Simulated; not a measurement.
# Ba2Zr2F12, r2SCAN: a self-consistent calculation at fixed positions

Program: an electronic-structure code (development build), plane waves with its own PAW datasets. The cell is a known structure type with other elements put in, at an estimated volume, with no exact symmetry. It was generated, and needn't be a real material.

## Input

Lengths are in Å, energies in eV and positions fractional. Keys for the starting density, mixing and convergence are left out.

```yaml
crystal:
  lattice:
    - [3.88100348, 5.74774818, -0.01195875]
    - [3.90963119, -5.7671094, 0.04093007]
    - [-0.02078729, 0.02566434, -5.56435586]
  atoms:
    - { symbol: Ba, position: [0.2458, 0.745645, 0.582834] }
    - { symbol: Ba, position: [0.742814, 0.244411, 0.435905] }
    - { symbol: Zr, position: [0.253101, 0.230119, 0.004042] }
    - { symbol: Zr, position: [0.725931, 0.768371, 0.989886] }
    - { symbol: F, position: [0.413324, 0.58224, 0.853519] }
    - { symbol: F, position: [0.015608, 0.903663, 0.863983] }
    - { symbol: F, position: [0.561614, 0.44074, 0.147099] }
    - { symbol: F, position: [0.944492, 0.077418, 0.157814] }
    - { symbol: F, position: [0.706851, 0.963006, 0.721545] }
    - { symbol: F, position: [0.812213, 0.589304, 0.758682] }
    - { symbol: F, position: [0.918976, 0.697419, 0.225995] }
    - { symbol: F, position: [0.550364, 0.811637, 0.209835] }
    - { symbol: F, position: [0.335728, 0.080465, 0.231561] }
    - { symbol: F, position: [0.188926, 0.446345, 0.226976] }
    - { symbol: F, position: [0.071432, 0.336317, 0.707174] }
    - { symbol: F, position: [0.406723, 0.192058, 0.753401] }
kpoints:
  mp_grid: { grid: [3, 3, 3], shift: [0.0, 0.0, 0.5] }
magnetization:
  spin_polarized: false
scf:
  occupations: { method: fermi_dirac }
hamiltonian:
  pseudopotentials: { kind: paw }
  xc: r2scan
basis:
  ecutwfc: 500
```

## Result

- Free energy: -30065.0228 eV per cell, -1879.0639 eV per atom (its zero depends on the PAW datasets)
- Energy extrapolated to zero smearing: -30065.0228 eV per cell
- Valence electrons: 128
- k-points at the start of the run: 14
- Spin: not polarised

Electrons near each atom are the smooth valence density's integral over a sphere (radii in Å: Ba 1.40, Zr 1.40, F 0.96). The spheres may overlap, only waves up to 11 Å⁻¹ are summed, and the values aren't ionic charges.

| Atom | Electrons |
|---|---|
| Ba 1 | 7.30 |
| Ba 2 | 7.32 |
| Zr 3 | 10.47 |
| Zr 4 | 10.62 |
| F 5 | 6.78 |
| F 6 | 6.82 |
| F 7 | 6.76 |
| F 8 | 6.78 |
| F 9 | 6.77 |
| F 10 | 6.77 |
| F 11 | 6.75 |
| F 12 | 6.85 |
| F 13 | 6.82 |
| F 14 | 6.74 |
| F 15 | 6.73 |
| F 16 | 6.84 |

Long-wave Fourier components of the smooth valence density, as its integral over the cell times exp(-iG·r), in electrons:

| h k l | d, Å | Re | Im |
|---|---|---|---|
| 0 1 0 | 6.467 | 1.14 | 1.81 |
| 1 0 0 | 6.438 | -0.75 | 0.10 |
| 1 -1 0 | 5.757 | 23.6 | 3.29 |
| 0 0 1 | 5.564 | 23.8 | 0.54 |
| 0 1 -1 | 4.242 | 3.20 | 5.11 |
| 1 0 -1 | 4.212 | -1.50 | -3.22 |
| 1 0 1 | 4.207 | -3.53 | 1.68 |
| 0 1 1 | 4.194 | -1.30 | 3.93 |
| 1 -1 1 | 4.019 | 32.9 | -0.88 |
| 1 -1 -1 | 3.983 | 34.8 | -0.98 |
| 1 1 0 | 3.895 | -16.8 | 4.87 |
| 1 -2 0 | 3.450 | 3.36 | -1.90 |
| 2 -1 0 | 3.436 | 1.26 | 2.14 |
| 0 2 0 | 3.234 | -7.96 | -3.07 |

This state isn't known to be the ground state.
